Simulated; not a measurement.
# S2B2N2H10, PBE: a self-consistent calculation at fixed positions

Program: an electronic-structure code (development build), plane waves with its own PAW datasets. The cell is a known structure type with other elements put in, then strained and with its atoms displaced. It was generated, and needn't be a real material.

## Input

Lengths are in Å, energies in eV and positions fractional. Keys for the starting density, mixing and convergence are left out.

```yaml
crystal:
  lattice:
    - [3.155001, 2.808031, -0.007531]
    - [3.158833, -2.812368, 0.002507]
    - [0.006216, 0.014052, -7.82317]
  atoms:
    - { symbol: S, position: [0.650938, 0.30934, 0.148593] }
    - { symbol: S, position: [0.313087, 0.632082, 0.661599] }
    - { symbol: B, position: [0.863229, 0.153546, 0.983699] }
    - { symbol: B, position: [0.155138, 0.849623, 0.459449] }
    - { symbol: "N", position: [0.070081, 0.879951, 0.035293] }
    - { symbol: "N", position: [0.87306, 0.057474, 0.538148] }
    - { symbol: H, position: [0.967252, 0.307784, 0.911323] }
    - { symbol: H, position: [0.022405, 0.709751, 0.400654] }
    - { symbol: H, position: [0.628791, 0.036564, 0.919679] }
    - { symbol: H, position: [0.324082, 0.982862, 0.400923] }
    - { symbol: H, position: [0.182123, 0.793819, 0.955182] }
    - { symbol: H, position: [0.784911, 0.213504, 0.448282] }
    - { symbol: H, position: [0.001857, 0.719734, 0.128746] }
    - { symbol: H, position: [0.96996, 0.256404, 0.610978] }
    - { symbol: H, position: [0.261225, 0.974123, 0.112718] }
    - { symbol: H, position: [0.753219, 0.020657, 0.597963] }
kpoints:
  mp_grid: { grid: [4, 4, 3], shift: [0.0, 0.5, 0.5] }
magnetization:
  spin_polarized: false
scf:
  occupations: { method: fermi_dirac }
  lower_state_search: "off"
hamiltonian:
  pseudopotentials: { kind: paw }
  xc: pbe
basis:
  ecutwfc: 420
```

## Result

- Free energy: -3035.9707 eV per cell, -189.7482 eV per atom (its zero depends on the PAW datasets)
- Energy extrapolated to zero smearing: -3035.8716 eV per cell
- Valence electrons: 38
- k-points at the start of the run: 24
- Spin: not polarised

Electrons near each atom are the smooth valence density's integral over a sphere (radii in Å: S 1.32, B 1.15, N 1.02, H 0.66). The spheres may overlap, only waves up to 11 Å⁻¹ are summed, and the values aren't ionic charges.

| Atom | Electrons |
|---|---|
| S 1 | 5.54 |
| S 2 | 5.25 |
| B 3 | 4.60 |
| B 4 | 4.22 |
| N 5 | 5.80 |
| N 6 | 5.87 |
| H 7 | 0.96 |
| H 8 | 0.99 |
| H 9 | 0.70 |
| H 10 | 0.91 |
| H 11 | 1.37 |
| H 12 | 0.98 |
| H 13 | 0.87 |
| H 14 | 0.78 |
| H 15 | 0.79 |
| H 16 | 1.74 |

Long-wave Fourier components of the smooth valence density, as its integral over the cell times exp(-iG·r), in electrons:

| h k l | d, Å | Re | Im |
|---|---|---|---|
| 0 0 1 | 7.823 | 0.38 | -0.37 |
| 0 1 0 | 4.201 | 7.76 | 0.51 |
| 1 0 0 | 4.195 | 7.72 | 0.68 |
| 0 0 2 | 3.912 | 10.8 | -7.97 |
| 0 1 -1 | 3.704 | 1.15 | -0.41 |
| 1 0 1 | 3.703 | 2.43 | 1.09 |
| 0 1 1 | 3.699 | -2.21 | -2.53 |
| 1 0 -1 | 3.691 | -1.67 | 0.73 |
| 1 1 0 | 3.157 | 15.7 | 4.08 |
| 1 1 1 | 2.929 | 0.09 | -0.87 |
| 1 1 -1 | 2.926 | 0.30 | -0.69 |
| 1 0 2 | 2.866 | 8.68 | 1.72 |
| 0 1 -2 | 2.865 | 8.58 | 0.07 |
| 0 1 2 | 2.860 | 7.73 | 0.88 |

This state isn't known to be the ground state.
